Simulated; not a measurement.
# Cl4Se4Nb2, r2SCAN +U: a self-consistent calculation at fixed positions

Program: an electronic-structure code (development build), plane waves with its own PAW datasets. The cell is a crystal's, with a point defect. It was generated, and needn't be a real material. It carries a charge of -1 e.

## Input

Lengths are in Å, energies in eV and positions fractional. Keys for the starting density, mixing and convergence are left out.

```yaml
crystal:
  lattice:
    - [6.254423, 0.064692, 0.0324]
    - [-3.064706, 5.586489, -0.127422]
    - [-2.552192, 1.602798, 6.413361]
  atoms:
    - { symbol: Cl, position: [0.569706, 0.348075, 0.20746] }
    - { symbol: Cl, position: [0.419397, 0.642964, 0.789011] }
    - { symbol: Se, position: [0.922584, 0.107435, 0.67088] }
    - { symbol: Se, position: [0.083544, 0.889651, 0.332427] }
    - { symbol: Cl, position: [0.152741, 0.519382, 0.210292] }
    - { symbol: Nb, position: [0.832119, 0.49007, 0.785397] }
    - { symbol: Se, position: [0.267171, 0.044844, 0.852465] }
    - { symbol: Se, position: [0.733253, 0.944399, 0.151285] }
    - { symbol: Nb, position: [0.127818, 0.267605, 0.995852] }
    - { symbol: Cl, position: [0.857756, 0.734706, 0.990998] }
kpoints:
  mp_grid: { grid: [4, 4, 3], shift: [0.0, 0.5, 0.5] }
magnetization:
  spin_polarized: false
scf:
  occupations: { method: fermi_dirac, width: 0.0277 }
  lower_state_search: "off"
hamiltonian:
  pseudopotentials: { kind: paw }
  xc: r2scan
  hubbard:
    projectors: atomic
    sites: [{ species: Nb, l: d, u: 2.44, j: 0.73 }]
total_charge: -1
basis:
  ecutwfc: 500
```

## Result

- Free energy: -35359.5397 eV per cell, -3535.9540 eV per atom (its zero depends on the PAW datasets)
- Energy extrapolated to zero smearing: -35359.5318 eV per cell
- Valence electrons: 119
- k-points at the start of the run: 24
- Spin: not polarised

Electrons near each atom are the smooth valence density's integral over a sphere (radii in Å: Cl 1.28, Se 1.40, Nb 1.40). The spheres may overlap, only waves up to 11 Å⁻¹ are summed, and the values aren't ionic charges.

| Atom | Electrons |
|---|---|
| Cl 1 | 6.31 |
| Cl 2 | 6.30 |
| Se 3 | 15.27 |
| Se 4 | 15.17 |
| Cl 5 | 6.30 |
| Nb 6 | 11.18 |
| Se 7 | 15.24 |
| Se 8 | 15.21 |
| Nb 9 | 11.58 |
| Cl 10 | 6.56 |

Eigenvalues of the Hubbard occupation matrices (for one spin):

- Nb 6 4d: 0.21 0.34 0.47 0.73 0.73
- Nb 9 4d: 0.47 0.57 0.58 0.63 0.69

Long-wave Fourier components of the smooth valence density, as the integral over the cell of the density times exp(-iG·r), in electrons:

| h k l | d, Å | Re | Im |
|---|---|---|---|
| 0 0 1 | 6.458 | 27.0 | 5.27 |
| 0 1 0 | 5.473 | 23.8 | -3.84 |
| 1 0 0 | 5.372 | 30.3 | 0.32 |
| 1 -1 -1 | 5.051 | 6.13 | 4.42 |
| 1 -1 0 | 4.935 | 18.7 | -0.72 |
| 0 1 1 | 4.738 | 12.7 | -8.44 |
| 1 0 -1 | 4.683 | -6.25 | -4.40 |
| 0 1 -1 | 3.775 | -14.9 | 0.00 |
| 1 0 1 | 3.736 | -1.12 | 0.77 |
| 1 -1 -2 | 3.424 | -33.9 | 6.48 |
| 1 -1 1 | 3.317 | 5.63 | 0.88 |
| 1 1 0 | 3.244 | 5.98 | -5.57 |
| 0 0 2 | 3.229 | -24.5 | 2.65 |
| 1 -2 -1 | 3.169 | 9.65 | 1.16 |

This state isn't known to be the ground state.
